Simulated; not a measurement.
# Ga2H2Sr, PBE: a self-consistent calculation at fixed positions

Program: an electronic-structure code (development build), plane waves with its own PAW datasets. The cell is strained, with displaced atoms. It was generated, and needn't be a real material.

## Input

Lengths are in Å, energies in eV and positions fractional. Keys for the starting density, mixing and convergence are left out.

```yaml
crystal:
  lattice:
    - [2.23251, 3.879536, 0.004939]
    - [-2.231598, 3.879009, -0.001221]
    - [0.006589, 0.002296, 4.784742]
  atoms:
    - { symbol: Ga, position: [0.334398, 0.348097, 0.462009] }
    - { symbol: Ga, position: [0.659236, 0.662563, 0.538229] }
    - { symbol: H, position: [0.345061, 0.34465, 0.111691] }
    - { symbol: H, position: [0.654764, 0.65087, 0.90212] }
    - { symbol: Sr, position: [0.994998, 0.993417, 0.97325] }
kpoints:
  mp_grid: { grid: [5, 5, 4], shift: [0.5, 0.0, 0.0] }
magnetization:
  spin_polarized: false
scf:
  occupations: { method: fermi_dirac }
  lower_state_search: "off"
hamiltonian:
  pseudopotentials: { kind: paw }
  xc: pbe
basis:
  ecutwfc: 420
```

## Result

- Free energy: -11144.0054 eV per cell, -2228.8011 eV per atom (its zero depends on the PAW datasets)
- Energy extrapolated to zero smearing: -11144.0016 eV per cell
- Valence electrons: 38
- k-points at the start of the run: 51
- Spin: not polarised

Electrons near each atom are the smooth valence density's integral over a sphere (radii in Å: Ga 1.40, H 0.66, Sr 1.40). The spheres may overlap, only waves up to 11 Å⁻¹ are summed, and the values aren't ionic charges.

| Atom | Electrons |
|---|---|
| Ga 1 | 12.19 |
| Ga 2 | 12.16 |
| H 3 | 0.67 |
| H 4 | 0.66 |
| Sr 5 | 7.99 |

Long-wave Fourier components of the smooth valence density, as its integral over the cell times exp(-iG·r), in electrons:

| h k l | d, Å | Re | Im |
|---|---|---|---|
| 0 0 1 | 4.785 | -13.3 | 1.14 |
| 1 1 0 | 3.879 | -3.39 | 0.55 |
| 1 0 0 | 3.870 | -5.75 | -0.03 |
| 0 1 0 | 3.869 | -6.32 | 0.61 |
| 1 1 1 | 3.015 | 16.3 | 0.92 |
| 1 0 1 | 3.013 | 8.74 | 1.09 |
| 1 1 -1 | 3.012 | 6.97 | -0.56 |
| 0 1 -1 | 3.011 | 18.0 | -1.02 |
| 0 1 1 | 3.006 | 9.27 | 0.80 |
| 1 0 -1 | 3.005 | 17.5 | -0.35 |
| 0 0 2 | 2.392 | 17.6 | 1.04 |
| 2 1 0 | 2.238 | 18.9 | 0.42 |
| 1 2 0 | 2.238 | 18.8 | -0.33 |
| 1 -1 0 | 2.232 | 18.9 | 0.76 |

This state isn't known to be the ground state.
